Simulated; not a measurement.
# Zn2Te2, a composed functional: a self-consistent calculation at fixed positions

Program: an electronic-structure code (development build), plane waves with its own PAW datasets. The cell is strained, with displaced atoms. It was generated, and needn't be a real material.

## Input

Lengths are in Å, energies in eV and positions fractional. Keys for the starting density, mixing and convergence are left out.

```yaml
crystal:
  lattice:
    - [-3.038842, -0.035301, 2.954513]
    - [3.223198, 0.010379, 3.138869]
    - [0.04568, 6.273034, -0.024922]
  atoms:
    - { symbol: Zn, position: [0.052476, 0.965463, 0.970289] }
    - { symbol: Zn, position: [0.458272, 0.507908, 0.459194] }
    - { symbol: Te, position: [0.94266, 0.496325, 0.221043] }
    - { symbol: Te, position: [0.454652, 0.017897, 0.780115] }
kpoints:
  mp_grid: { grid: [4, 4, 3], shift: [0.5, 0.5, 0.5] }
magnetization:
  spin_polarized: false
scf:
  occupations: { method: gaussian, width: 0.046 }
  lower_state_search: "off"
hamiltonian:
  pseudopotentials: { kind: paw }
  xc: { exchange: { rpbe: 0.8, rpw86: 0.2 }, correlation: pbe }
basis:
  ecutwfc: 420
```

## Result

- Free energy: -20653.3792 eV per cell, -5163.3448 eV per atom (its zero depends on the PAW datasets)
- Energy extrapolated to zero smearing: -20653.3792 eV per cell
- Valence electrons: 56
- k-points at the start of the run: 24
- Spin: not polarised

Electrons near each atom are the smooth valence density's integral over a sphere (radii in Å: Zn 1.40, Te 1.40). The spheres may overlap, only waves up to 11 Å⁻¹ are summed, and the values aren't ionic charges.

| Atom | Electrons |
|---|---|
| Zn 1 | 11.63 |
| Zn 2 | 11.08 |
| Te 3 | 14.20 |
| Te 4 | 14.38 |

Long-wave Fourier components of the smooth valence density, as the integral over the cell of the density times exp(-iG·r), in electrons:

| h k l | d, Å | Re | Im |
|---|---|---|---|
| 0 0 1 | 6.272 | 5.29 | -0.72 |
| 0 1 0 | 4.497 | -0.28 | 0.98 |
| 1 0 0 | 4.236 | -0.48 | -4.88 |
| 0 1 1 | 3.662 | 18.6 | 26.7 |
| 0 1 -1 | 3.647 | 17.1 | -24.2 |
| 1 0 -1 | 3.537 | 10.2 | 15.7 |
| 1 0 1 | 3.485 | 23.3 | -16.4 |
| 0 0 2 | 3.136 | -2.75 | 7.55 |
| 1 -1 0 | 3.127 | -2.69 | -8.84 |
| 1 1 0 | 3.043 | -1.52 | -4.37 |
| 1 -1 -1 | 2.815 | -5.66 | -7.25 |
| 1 -1 1 | 2.782 | -1.79 | -8.15 |
| 1 1 -1 | 2.747 | -1.74 | -2.42 |
| 1 1 1 | 2.728 | -3.88 | -4.38 |

This state isn't known to be the ground state.
